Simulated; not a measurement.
# LiN4, r2SCAN: a self-consistent calculation at fixed positions

Program: an electronic-structure code (development build), plane waves with its own PAW datasets. The system is an isolated atom, molecule or cluster in a periodic box.

## Input

Lengths are in Å, energies in eV and positions fractional. Keys for the starting density, mixing and convergence are left out.

```yaml
crystal:
  lattice:
    - [12.616247, 0.0, 0.0]
    - [0.0, 12.616247, 0.0]
    - [0.0, 0.0, 12.616247]
  atoms:
    - { symbol: Li, position: [0.5, 0.5, 0.5], spin: 1.0 }
    - { symbol: "N", position: [0.629078786, 0.5, 0.5] }
    - { symbol: "N", position: [0.5, 0.629078786, 0.5] }
    - { symbol: "N", position: [0.370921214, 0.5, 0.5] }
    - { symbol: "N", position: [0.5, 0.370921214, 0.5] }
kpoints:
  mp_grid: { grid: [1, 1, 1], shift: [0.0, 0.0, 0.0] }
magnetization:
  spin_polarized: true
scf:
  occupations: { method: fermi_dirac, width: 0.0383 }
hamiltonian:
  pseudopotentials: { kind: paw }
  xc: r2scan
basis:
  ecutwfc: 500
```

## Result

- Free energy: -1725.3020 eV per cell, -345.0604 eV per atom (its zero depends on the PAW datasets)
- Energy extrapolated to zero smearing: -1725.3019 eV per cell
- Valence electrons: 23
- k-points at the start of the run: 1 (the crystal's symmetry wasn't imposed)
- Spin: collinear
- Total spin moment of the cell: about 1.0 μB

Electrons near each atom are the smooth valence density's integral over a sphere (radii in Å: Li 1.40, N 1.02). The spheres may overlap, only waves up to 11 Å⁻¹ are summed, and the values aren't ionic charges. The spin moments are the program's own, from other spheres that don't overlap.

| Atom | Electrons | Spin moment, μB |
|---|---|---|
| Li 1 | 6.64 | 0.03 |
| N 2 | 4.24 | -1.21 |
| N 3 | 4.17 | 1.56 |
| N 4 | 4.24 | -1.21 |
| N 5 | 4.17 | 1.56 |

Long-wave Fourier components of the smooth valence density, as its integral over the cell times exp(-iG·r), in electrons:

| h k l | d, Å | Re | Im |
|---|---|---|---|
| 0 0 1 | 12.616 | -22.4 | 0.00 |
| 0 1 0 | 12.616 | -19.3 | 0.00 |
| 1 0 0 | 12.616 | -19.2 | 0.00 |
| 0 1 1 | 8.921 | 18.8 | 0.00 |
| 0 1 -1 | 8.921 | 18.8 | 0.00 |
| 1 0 1 | 8.921 | 18.7 | 0.00 |
| 1 0 -1 | 8.921 | 18.7 | 0.00 |
| 1 1 0 | 8.921 | 15.7 | 0.00 |
| 1 -1 0 | 8.921 | 15.7 | 0.00 |
| 1 1 1 | 7.284 | -15.4 | 0.00 |
| 1 1 -1 | 7.284 | -15.4 | 0.00 |
| 1 -1 1 | 7.284 | -15.4 | 0.00 |
| 1 -1 -1 | 7.284 | -15.4 | 0.00 |
| 0 0 2 | 6.308 | 20.7 | 0.00 |

This state isn't known to be the ground state.
